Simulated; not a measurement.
# Ho2Cd2, r2SCAN: a self-consistent calculation at fixed positions

Program: an electronic-structure code (development build), plane waves with its own PAW datasets. The cell is a known structure type with other elements put in, at an estimated volume. It was generated, and needn't be a real material.

## Input

Lengths are in Å, energies in eV and positions fractional. Keys for the starting density, mixing and convergence are left out.

```yaml
crystal:
  lattice:
    - [3.70763513, 3.70763513, 0.0]
    - [3.70763513, -3.70763513, 0.0]
    - [0.0, 0.0, 3.70763513]
  atoms:
    - { symbol: Ho, position: [0.0, 0.5, 0.5], spin: 4.0 }
    - { symbol: Ho, position: [0.5, 0.0, 0.5], spin: 4.0 }
    - { symbol: Cd, position: [0.0, 0.0, 0.0], spin: 0.0 }
    - { symbol: Cd, position: [0.5, 0.5, 0.0], spin: 0.0 }
kpoints:
  mp_grid: { grid: [4, 4, 5], shift: [0.0, 0.0, 0.0] }
magnetization:
  spin_polarized: true
scf:
  occupations: { method: methfessel_paxton, width: 0.2626 }
hamiltonian:
  pseudopotentials: { kind: paw }
  xc: r2scan
basis:
  ecutwfc: 500
```

## Result

- Free energy: -39201.9594 eV per cell, -9800.4898 eV per atom (its zero depends on the PAW datasets)
- Energy extrapolated to zero smearing: -39201.9463 eV per cell
- Valence electrons: 82
- k-points at the start of the run: 42 (the crystal's symmetry wasn't imposed)
- Spin: collinear
- Total spin moment of the cell: about 7.6 μB

Electrons near each atom are the smooth valence density's integral over a sphere (radii in Å: Ho 1.40, Cd 1.40). The spheres may overlap, only waves up to 11 Å⁻¹ are summed, and the values aren't ionic charges. The spin moments are the program's own, from other spheres that don't overlap.

| Atom | Electrons | Spin moment, μB |
|---|---|---|
| Ho 1 | 18.80 | 3.69 |
| Ho 2 | 18.80 | 3.69 |
| Cd 3 | 18.88 | 0.01 |
| Cd 4 | 18.88 | 0.01 |

Long-wave Fourier components of the smooth valence density, as its integral over the cell times exp(-iG·r), in electrons:

| h k l | d, Å | Re | Im |
|---|---|---|---|
| 0 0 1 | 3.708 | 0.05 | 0.00 |
| 1 1 0 | 3.708 | 0.03 | 0.00 |
| 1 -1 0 | 3.708 | 0.03 | 0.00 |
| 0 2 0 | 2.622 | 48.6 | 0.00 |
| 1 1 1 | 2.622 | 48.6 | 0.00 |
| 1 1 -1 | 2.622 | 48.6 | 0.00 |
| 1 -1 1 | 2.622 | 48.6 | 0.00 |
| 1 -1 -1 | 2.622 | 48.6 | 0.00 |
| 2 0 0 | 2.622 | 48.6 | 0.00 |
| 0 2 1 | 2.141 | -0.61 | 0.00 |
| 0 2 -1 | 2.141 | -0.61 | 0.00 |
| 2 0 1 | 2.141 | -0.61 | 0.00 |
| 2 0 -1 | 2.141 | -0.61 | 0.00 |
| 0 0 2 | 1.854 | 33.7 | 0.00 |

This state isn't known to be the ground state. An open f shell has many self-consistent states, and a run often ends in a higher one.
